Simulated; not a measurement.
# Si2Co2Nd, PBE: a self-consistent calculation at fixed positions

Program: an electronic-structure code (development build), plane waves with its own PAW datasets. The cell is a known structure type with other elements put in, then strained and with its atoms displaced. It was generated, and needn't be a real material.

## Input

Lengths are in Å, energies in eV and positions fractional. Keys for the starting density, mixing and convergence are left out.

```yaml
crystal:
  lattice:
    - [-0.02988, 4.189814, -0.007643]
    - [4.17688, -0.02988, 0.017287]
    - [2.052992, 2.089034, -4.87951]
  atoms:
    - { symbol: Si, position: [0.383055, 0.402973, 0.232939] }
    - { symbol: Si, position: [0.605234, 0.637425, 0.767973] }
    - { symbol: Co, position: [0.769371, 0.285027, 0.525344] }
    - { symbol: Co, position: [0.264526, 0.712036, 0.496549] }
    - { symbol: Nd, position: [0.987647, 0.035622, 0.985919] }
kpoints:
  mp_grid: { grid: [5, 5, 4], shift: [0.0, 0.0, 0.5] }
magnetization:
  spin_polarized: true
scf:
  occupations: { method: gaussian, width: 0.0425 }
hamiltonian:
  pseudopotentials: { kind: paw }
  xc: pbe
basis:
  ecutwfc: 420
```

## Result

- Free energy: -18857.2720 eV per cell, -3771.4544 eV per atom (its zero depends on the PAW datasets)
- Energy extrapolated to zero smearing: -18857.2700 eV per cell
- Valence electrons: 56
- k-points at the start of the run: 50
- Spin: collinear
- Total spin moment of the cell: about 1.8 μB

Electrons near each atom are the smooth valence density's integral over a sphere (radii in Å: Si 1.40, Co 1.39, Nd 1.40). The spheres may overlap, only waves up to 11 Å⁻¹ are summed, and the values aren't ionic charges. The spin moments are the program's own, from other spheres that don't overlap.

| Atom | Electrons | Spin moment, μB |
|---|---|---|
| Si 1 | 3.63 | 0.00 |
| Si 2 | 3.66 | 0.00 |
| Co 3 | 16.69 | -0.77 |
| Co 4 | 16.71 | -0.76 |
| Nd 5 | 11.52 | 3.09 |

Long-wave Fourier components of the smooth valence density, as its integral over the cell times exp(-iG·r), in electrons:

| h k l | d, Å | Re | Im |
|---|---|---|---|
| 0 0 1 | 4.884 | -19.2 | 2.97 |
| 1 0 1 | 3.855 | 2.76 | 1.85 |
| 0 1 0 | 3.852 | -0.86 | -1.61 |
| 1 0 0 | 3.845 | 6.04 | 0.52 |
| 0 1 1 | 3.829 | 14.5 | -1.32 |
| 1 -1 0 | 2.979 | -16.1 | 5.16 |
| 1 1 1 | 2.937 | -14.9 | 3.34 |
| 0 1 -1 | 2.578 | 8.89 | -1.46 |
| 1 0 2 | 2.575 | 10.2 | 0.25 |
| 1 0 -1 | 2.567 | 7.62 | -0.08 |
| 0 1 2 | 2.558 | -3.29 | 0.84 |
| 1 -1 1 | 2.553 | 27.3 | -2.24 |
| 1 -1 -1 | 2.534 | 26.9 | 0.05 |
| 1 1 0 | 2.521 | 27.1 | -2.90 |

This state isn't known to be the ground state. An open f shell has many self-consistent states, and a run often ends in a higher one.
